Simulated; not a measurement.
# Tl4Pb2Zr2S7, r2SCAN: a self-consistent calculation at fixed positions

Program: an electronic-structure code (development build), plane waves with its own PAW datasets. The cell is a crystal's, with a point defect. It was generated, and needn't be a real material.

## Input

Lengths are in Å, energies in eV and positions fractional. Keys for the starting density, mixing and convergence are left out.

```yaml
crystal:
  lattice:
    - [0.379318, 8.160029, -0.380284]
    - [7.309427, -3.723327, 0.400804]
    - [1.973998, 0.394958, -6.235953]
  atoms:
    - { symbol: Tl, position: [0.598175, 0.494997, 0.752984] }
    - { symbol: Tl, position: [0.147989, 0.526278, 0.718196] }
    - { symbol: Tl, position: [0.383202, 0.501994, 0.236306] }
    - { symbol: Tl, position: [0.897324, 0.525813, 0.271159] }
    - { symbol: Pb, position: [0.621857, 0.9683, 0.778978] }
    - { symbol: Pb, position: [0.378465, 0.00735, 0.200759] }
    - { symbol: Zr, position: [0.111329, 0.993877, 0.760499] }
    - { symbol: Zr, position: [0.889716, 0.011064, 0.237619] }
    - { symbol: S, position: [0.991653, 0.808107, 0.479837] }
    - { symbol: S, position: [0.813788, 0.818152, 0.997101] }
    - { symbol: S, position: [0.98771, 0.196036, 0.516317] }
    - { symbol: S, position: [0.426861, 0.193454, 0.539541] }
    - { symbol: S, position: [0.225308, 0.804923, 0.970656] }
    - { symbol: S, position: [0.553178, 0.811096, 0.445921] }
    - { symbol: S, position: [0.786833, 0.2277, 0.042132] }
kpoints:
  mp_grid: { grid: [3, 3, 3], shift: [0.5, 0.5, 0.0] }
magnetization:
  spin_polarized: false
scf:
  occupations: { method: cold, width: 0.0952 }
  lower_state_search: "off"
hamiltonian:
  pseudopotentials: { kind: paw }
  xc: r2scan
total_charge: 2
basis:
  ecutwfc: 500
```

## Result

- Free energy: -84435.2418 eV per cell, -5629.0161 eV per atom (its zero depends on the PAW datasets)
- Energy extrapolated to zero smearing: -84435.2418 eV per cell
- Valence electrons: 144
- k-points at the start of the run: 14
- Spin: not polarised

Electrons near each atom are the smooth valence density's integral over a sphere (radii in Å: Tl 1.40, Pb 1.40, Zr 1.40, S 1.32). The spheres may overlap, only waves up to 11 Å⁻¹ are summed, and the values aren't ionic charges.

| Atom | Electrons |
|---|---|
| Tl 1 | 11.11 |
| Tl 2 | 11.13 |
| Tl 3 | 11.11 |
| Tl 4 | 11.18 |
| Pb 5 | 11.86 |
| Pb 6 | 11.88 |
| Zr 7 | 10.00 |
| Zr 8 | 9.99 |
| S 9 | 5.35 |
| S 10 | 5.53 |
| S 11 | 5.33 |
| S 12 | 5.28 |
| S 13 | 5.46 |
| S 14 | 5.26 |
| S 15 | 5.27 |

Long-wave Fourier components of the smooth valence density, as its integral over the cell times exp(-iG·r), in electrons:

| h k l | d, Å | Re | Im |
|---|---|---|---|
| 1 0 0 | 7.260 | 1.14 | 1.65 |
| 0 1 0 | 7.203 | 11.5 | 9.38 |
| 1 -1 0 | 6.882 | 0.26 | 1.66 |
| 0 0 1 | 6.267 | -0.35 | -0.58 |
| 0 1 1 | 5.520 | 4.81 | 4.48 |
| 1 0 1 | 5.372 | -2.10 | 0.78 |
| 1 -1 -1 | 4.744 | -3.24 | -3.26 |
| 1 -1 1 | 4.530 | -8.53 | 0.97 |
| 1 0 -1 | 4.295 | -4.26 | 5.98 |
| 1 1 0 | 4.249 | 1.95 | 5.37 |
| 0 1 -1 | 4.201 | 7.37 | 3.42 |
| 1 1 1 | 4.112 | 3.68 | 3.69 |
| 2 -1 0 | 4.052 | -7.09 | 3.28 |
| 1 -2 0 | 4.022 | -2.18 | -0.75 |

This state isn't known to be the ground state.
